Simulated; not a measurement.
# NdRh2Ge2, a composed functional: a self-consistent calculation at fixed positions

Program: an electronic-structure code (development build), plane waves with its own PAW datasets. The cell is disordered. It was generated, and needn't be a real material.

## Input

Lengths are in Å, energies in eV and positions fractional. Keys for the starting density, mixing and convergence are left out.

```yaml
crystal:
  lattice:
    - [4.230359, -0.386531, -0.694129]
    - [-0.40819, 4.794612, 0.009907]
    - [0.100496, 1.284556, 4.630161]
  atoms:
    - { symbol: Nd, position: [0.654968, 0.288486, 0.534476] }
    - { symbol: Rh, position: [0.094603, 0.847835, 0.710354] }
    - { symbol: Rh, position: [0.336006, 0.817681, 0.255133] }
    - { symbol: Ge, position: [0.546238, 0.57791, 0.94131] }
    - { symbol: Ge, position: [0.019517, 0.367145, 0.065315] }
kpoints:
  mp_grid: { grid: [4, 4, 4], shift: [0.0, 0.5, 0.0] }
magnetization:
  spin_polarized: false
scf:
  occupations: { method: fermi_dirac }
  lower_state_search: "off"
hamiltonian:
  pseudopotentials: { kind: paw }
  xc: { exchange: { b88: 0.74, rpbe: 0.26 }, correlation: lda }
basis:
  ecutwfc: 420
```

## Result

- Free energy: -29035.1407 eV per cell, -5807.0281 eV per atom (its zero depends on the PAW datasets)
- Energy extrapolated to zero smearing: -29034.8860 eV per cell
- Valence electrons: 76
- k-points at the start of the run: 32
- Spin: not polarised

Electrons near each atom are the smooth valence density's integral over a sphere (radii in Å: Nd 1.40, Rh 1.40, Ge 1.40). The spheres may overlap, only waves up to 11 Å⁻¹ are summed, and the values aren't ionic charges.

| Atom | Electrons |
|---|---|
| Nd 1 | 11.74 |
| Rh 2 | 16.42 |
| Rh 3 | 16.32 |
| Ge 4 | 13.44 |
| Ge 5 | 13.33 |

Long-wave Fourier components of the smooth valence density, as its integral over the cell times exp(-iG·r), in electrons:

| h k l | d, Å | Re | Im |
|---|---|---|---|
| 0 0 1 | 4.599 | 8.20 | 1.21 |
| 0 1 0 | 4.594 | -6.83 | 11.3 |
| 1 0 0 | 4.209 | -0.58 | -9.41 |
| 0 1 1 | 3.743 | -17.3 | 3.23 |
| 1 -1 0 | 3.341 | -12.2 | -5.44 |
| 1 0 -1 | 3.307 | 8.54 | -9.27 |
| 1 -1 -1 | 3.141 | -7.12 | 0.95 |
| 1 0 1 | 2.937 | -4.17 | 4.17 |
| 0 1 -1 | 2.912 | -12.0 | 0.49 |
| 1 1 0 | 2.910 | 21.3 | -15.7 |
| 1 1 1 | 2.546 | -18.4 | -4.30 |
| 1 -1 1 | 2.408 | 18.9 | 26.3 |
| 1 1 -1 | 2.381 | 3.73 | -21.1 |
| 0 0 2 | 2.300 | 0.02 | -5.64 |

This state isn't known to be the ground state.
